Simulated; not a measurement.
# KAlF4, r2SCAN: a self-consistent calculation at fixed positions

Program: an electronic-structure code (development build), plane waves with its own PAW datasets. The cell is a known structure type with other elements put in, then strained and with its atoms displaced. It was generated, and needn't be a real material.

## Input

Lengths are in Å, energies in eV and positions fractional. Keys for the starting density, mixing and convergence are left out.

```yaml
crystal:
  lattice:
    - [3.594695, -0.005853, -0.004416]
    - [-0.005853, 3.613443, 0.005008]
    - [-0.007612, 0.008632, 6.21685]
  atoms:
    - { symbol: K, position: [0.501356, 0.490887, 0.501933] }
    - { symbol: Al, position: [0.989339, 0.004515, 0.003459] }
    - { symbol: F, position: [0.509324, 0.998353, 0.001524] }
    - { symbol: F, position: [0.988056, 0.50471, 0.006526] }
    - { symbol: F, position: [0.992767, 0.000171, 0.286357] }
    - { symbol: F, position: [0.011696, 0.006389, 0.720165] }
kpoints:
  mp_grid: { grid: [5, 5, 3], shift: [0.0, 0.5, 0.5] }
magnetization:
  spin_polarized: false
scf:
  occupations: { method: gaussian, width: 0.1373 }
  lower_state_search: "off"
hamiltonian:
  pseudopotentials: { kind: paw }
  xc: r2scan
basis:
  ecutwfc: 500
```

## Result

- Free energy: -5332.0730 eV per cell, -888.6788 eV per atom (its zero depends on the PAW datasets)
- Energy extrapolated to zero smearing: -5332.0730 eV per cell
- Valence electrons: 40
- k-points at the start of the run: 38
- Spin: not polarised

Electrons near each atom are the smooth valence density's integral over a sphere (radii in Å: K 1.40, Al 1.40, F 0.96). The spheres may overlap, only waves up to 11 Å⁻¹ are summed, and the values aren't ionic charges.

| Atom | Electrons |
|---|---|
| K 1 | 7.80 |
| Al 2 | 5.04 |
| F 3 | 6.87 |
| F 4 | 6.86 |
| F 5 | 6.80 |
| F 6 | 6.80 |

Long-wave Fourier components of the smooth valence density, as the integral over the cell of the density times exp(-iG·r), in electrons:

| h k l | d, Å | Re | Im |
|---|---|---|---|
| 0 0 1 | 6.217 | 4.89 | -0.23 |
| 0 1 0 | 3.613 | 6.98 | -0.36 |
| 1 0 0 | 3.595 | 6.93 | 0.74 |
| 0 1 1 | 3.128 | 3.55 | 0.71 |
| 0 1 -1 | 3.120 | 3.08 | 0.41 |
| 1 0 -1 | 3.115 | 2.61 | 0.99 |
| 1 0 1 | 3.109 | 3.97 | 0.56 |
| 0 0 2 | 3.108 | 6.49 | -0.29 |
| 1 -1 0 | 2.553 | 4.46 | -0.36 |
| 1 1 0 | 2.544 | 4.39 | -0.10 |
| 1 -1 -1 | 2.364 | -15.5 | -0.23 |
| 0 1 2 | 2.360 | -12.5 | 0.89 |
| 1 -1 1 | 2.358 | -14.8 | 0.42 |
| 1 1 1 | 2.355 | -14.4 | 0.20 |

This state isn't known to be the ground state.
